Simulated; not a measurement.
# Ir3Tl3Dy3, PBE: a self-consistent calculation at fixed positions

Program: an electronic-structure code (development build), plane waves with its own PAW datasets. The cell is a known structure type with other elements put in, then strained and with its atoms displaced. It was generated, and needn't be a real material.

## Input

Lengths are in Å, energies in eV and positions fractional. Keys for the starting density, mixing and convergence are left out.

```yaml
crystal:
  lattice:
    - [7.634623, 0.049399, -0.023093]
    - [-3.774531, 6.86743, 0.005296]
    - [-0.011158, -0.003487, 3.780268]
  atoms:
    - { symbol: Ir, position: [0.01493, 0.99467, 0.47647] }
    - { symbol: Ir, position: [0.324358, 0.665459, 0.975799] }
    - { symbol: Ir, position: [0.658909, 0.327567, 0.984452] }
    - { symbol: Tl, position: [0.240366, 0.015356, 0.995802] }
    - { symbol: Tl, position: [0.760618, 0.782248, 0.025554] }
    - { symbol: Tl, position: [0.97661, 0.237064, 0.038819] }
    - { symbol: Dy, position: [0.583521, 0.007675, 0.490104] }
    - { symbol: Dy, position: [0.404116, 0.415988, 0.461013] }
    - { symbol: Dy, position: [0.973047, 0.563607, 0.568708] }
kpoints:
  mp_grid: { grid: [3, 3, 5], shift: [0.5, 0.5, 0.0] }
magnetization:
  spin_polarized: false
scf:
  occupations: { method: fermi_dirac }
  lower_state_search: "off"
hamiltonian:
  pseudopotentials: { kind: paw }
  xc: pbe
basis:
  ecutwfc: 420
```

## Result

- Free energy: -101945.5975 eV per cell, -11327.2886 eV per atom (its zero depends on the PAW datasets)
- Energy extrapolated to zero smearing: -101944.4434 eV per cell
- Valence electrons: 150
- k-points at the start of the run: 23
- Spin: not polarised

Electrons near each atom are the smooth valence density's integral over a sphere (radii in Å: Ir 1.40, Tl 1.40, Dy 1.40). The spheres may overlap, only waves up to 11 Å⁻¹ are summed, and the values aren't ionic charges.

| Atom | Electrons |
|---|---|
| Ir 1 | 16.29 |
| Ir 2 | 15.84 |
| Ir 3 | 15.95 |
| Tl 4 | 11.64 |
| Tl 5 | 11.52 |
| Tl 6 | 11.51 |
| Dy 7 | 17.93 |
| Dy 8 | 17.91 |
| Dy 9 | 17.97 |

Long-wave Fourier components of the smooth valence density, as its integral over the cell times exp(-iG·r), in electrons:

| h k l | d, Å | Re | Im |
|---|---|---|---|
| 0 1 0 | 6.892 | 0.70 | -4.02 |
| 1 0 0 | 6.714 | 0.01 | 1.25 |
| 1 -1 0 | 6.643 | -1.58 | -0.87 |
| 1 1 0 | 3.959 | 9.74 | 11.0 |
| 1 -2 0 | 3.915 | 14.9 | 6.51 |
| 2 -1 0 | 3.817 | 11.0 | -17.0 |
| 0 0 1 | 3.780 | -4.77 | -0.30 |
| 0 2 0 | 3.446 | 22.4 | 1.35 |
| 2 0 0 | 3.357 | 16.3 | 4.52 |
| 2 -2 0 | 3.321 | 19.8 | -1.42 |
| 0 1 -1 | 3.317 | 2.34 | 7.49 |
| 0 1 1 | 3.312 | -7.56 | -5.35 |
| 1 0 -1 | 3.303 | -2.65 | -4.02 |
| 1 -1 -1 | 3.292 | -9.72 | 12.7 |

This state isn't known to be the ground state.
